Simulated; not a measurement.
# H2Mg2B3, a composed functional: a self-consistent calculation at fixed positions

Program: an electronic-structure code (development build), plane waves with its own PAW datasets. The cell is a known structure type with other elements put in, at an estimated volume. It was generated, and needn't be a real material.

## Input

Lengths are in Å, energies in eV and positions fractional. Keys for the starting density, mixing and convergence are left out.

```yaml
crystal:
  lattice:
    - [3.069161, 0.0, 0.0]
    - [-1.534581, 2.657973, 0.0]
    - [0.0, 0.0, 7.670416]
  atoms:
    - { symbol: H, position: [0.3333, 0.6667, 0.5666] }
    - { symbol: H, position: [0.6667, 0.3333, 0.4334] }
    - { symbol: Mg, position: [0.6667, 0.3333, 0.8399] }
    - { symbol: Mg, position: [0.3333, 0.6667, 0.1601] }
    - { symbol: B, position: [0.3333, 0.6667, 0.6949] }
    - { symbol: B, position: [0.6667, 0.3333, 0.3051] }
    - { symbol: B, position: [0.0, 0.0, 0.0] }
kpoints:
  mp_grid: { grid: [4, 4, 2], shift: [0, 0, 0] }
magnetization:
  spin_polarized: false
scf:
  occupations: { method: fermi_dirac }
hamiltonian:
  pseudopotentials: { kind: paw }
  xc:
    exchange: pbe
    correlation: pbe
    exx: [{ coeff: 0.384, omega: 1.063 }, { coeff: 0.089 }]
basis:
  ecutwfc: 420
```

## Result

The hybrid ran on the mesh above. Its free energy and density were then corrected to a 7×7×3 mesh, by adding the change that a PBE run showed between the two meshes.

- Free energy: -4335.3737 eV per cell, -619.3391 eV per atom (its zero depends on the PAW datasets)
- Valence electrons: 31
- k-points at the start of the run: 14
- Spin: not polarised

Electrons near each atom are the smooth valence density's integral over a sphere (radii in Å: H 0.66, Mg 1.40, B 1.15). The spheres may overlap, only waves up to 11 Å⁻¹ are summed, and the values aren't ionic charges.

| Atom | Electrons |
|---|---|
| H 1 | 0.99 |
| H 2 | 0.99 |
| Mg 3 | 10.07 |
| Mg 4 | 10.07 |
| B 5 | 3.06 |
| B 6 | 3.06 |
| B 7 | 2.69 |

Long-wave Fourier components of the smooth valence density, as its integral over the cell times exp(-iG·r), in electrons:

| h k l | d, Å | Re | Im |
|---|---|---|---|
| 0 0 1 | 7.670 | 9.13 | 0.00 |
| 0 0 2 | 3.835 | -6.67 | 0.00 |
| 0 1 0 | 2.658 | -7.47 | 0.00 |
| 1 0 0 | 2.658 | -7.47 | 0.00 |
| 1 -1 0 | 2.658 | -7.48 | 0.00 |
| 0 0 3 | 2.557 | -11.0 | 0.00 |
| 0 1 1 | 2.511 | 5.70 | 0.00 |
| 0 1 -1 | 2.511 | -9.12 | 0.00 |
| 1 0 1 | 2.511 | -9.12 | 0.00 |
| 1 0 -1 | 2.511 | 5.70 | 0.00 |
| 1 -1 1 | 2.511 | 5.70 | 0.00 |
| 1 -1 -1 | 2.511 | -9.12 | 0.00 |
| 1 0 2 | 2.185 | -7.60 | 0.00 |
| 1 0 -2 | 2.185 | 14.3 | 0.00 |

This state isn't known to be the ground state.
